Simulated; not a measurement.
# Yb2Er, r2SCAN: a self-consistent calculation at fixed positions

Program: an electronic-structure code (development build), plane waves with its own PAW datasets. The cell is a known structure type with other elements put in, at an estimated volume. It was generated, and needn't be a real material.

## Input

Lengths are in Å, energies in eV and positions fractional. Keys for the starting density, mixing and convergence are left out.

```yaml
crystal:
  lattice:
    - [0.0, 3.306639, 3.306639]
    - [3.306639, 0.0, 3.306639]
    - [3.306639, 3.306639, 0.0]
  atoms:
    - { symbol: Yb, position: [0.25, 0.25, 0.25] }
    - { symbol: Yb, position: [0.75, 0.75, 0.75] }
    - { symbol: Er, position: [0.0, 0.0, 0.0] }
kpoints:
  mp_grid: { grid: [5, 5, 5], shift: [0.0, 0.0, 0.0] }
magnetization:
  spin_polarized: false
scf:
  occupations: { method: fermi_dirac }
  lower_state_search: "off"
hamiltonian:
  pseudopotentials: { kind: paw }
  xc: r2scan
basis:
  ecutwfc: 500
```

## Result

- Free energy: -39704.5785 eV per cell, -13234.8595 eV per atom (its zero depends on the PAW datasets)
- Energy extrapolated to zero smearing: -39704.3760 eV per cell
- Valence electrons: 70
- k-points at the start of the run: 10
- Spin: not polarised

Electrons near each atom are the smooth valence density's integral over a sphere (radii in Å: Yb 1.40, Er 1.40). The spheres may overlap, only waves up to 11 Å⁻¹ are summed, and the values aren't ionic charges.

| Atom | Electrons |
|---|---|
| Yb 1 | 22.36 |
| Yb 2 | 22.36 |
| Er 3 | 20.53 |

Long-wave Fourier components of the smooth valence density, as its integral over the cell times exp(-iG·r), in electrons:

| h k l | d, Å | Re | Im |
|---|---|---|---|
| 0 0 1 | 3.818 | 16.6 | 0.00 |
| 0 1 0 | 3.818 | 16.6 | 0.00 |
| 1 0 0 | 3.818 | 16.6 | 0.00 |
| 1 1 1 | 3.818 | 16.6 | 0.00 |
| 0 1 1 | 3.307 | -19.2 | 0.00 |
| 1 0 1 | 3.307 | -19.2 | 0.00 |
| 1 1 0 | 3.307 | -19.2 | 0.00 |
| 1 2 1 | 2.338 | 39.6 | 0.00 |
| 2 1 1 | 2.338 | 39.6 | 0.00 |
| 0 1 -1 | 2.338 | 39.6 | 0.00 |
| 1 0 -1 | 2.338 | 39.6 | 0.00 |
| 1 1 2 | 2.338 | 39.6 | 0.00 |
| 1 -1 0 | 2.338 | 39.6 | 0.00 |
| 0 1 2 | 1.994 | 10.2 | 0.00 |

A later search on this cell and these settings reached a state 7.6 meV per atom lower, so the state above isn't the ground state.
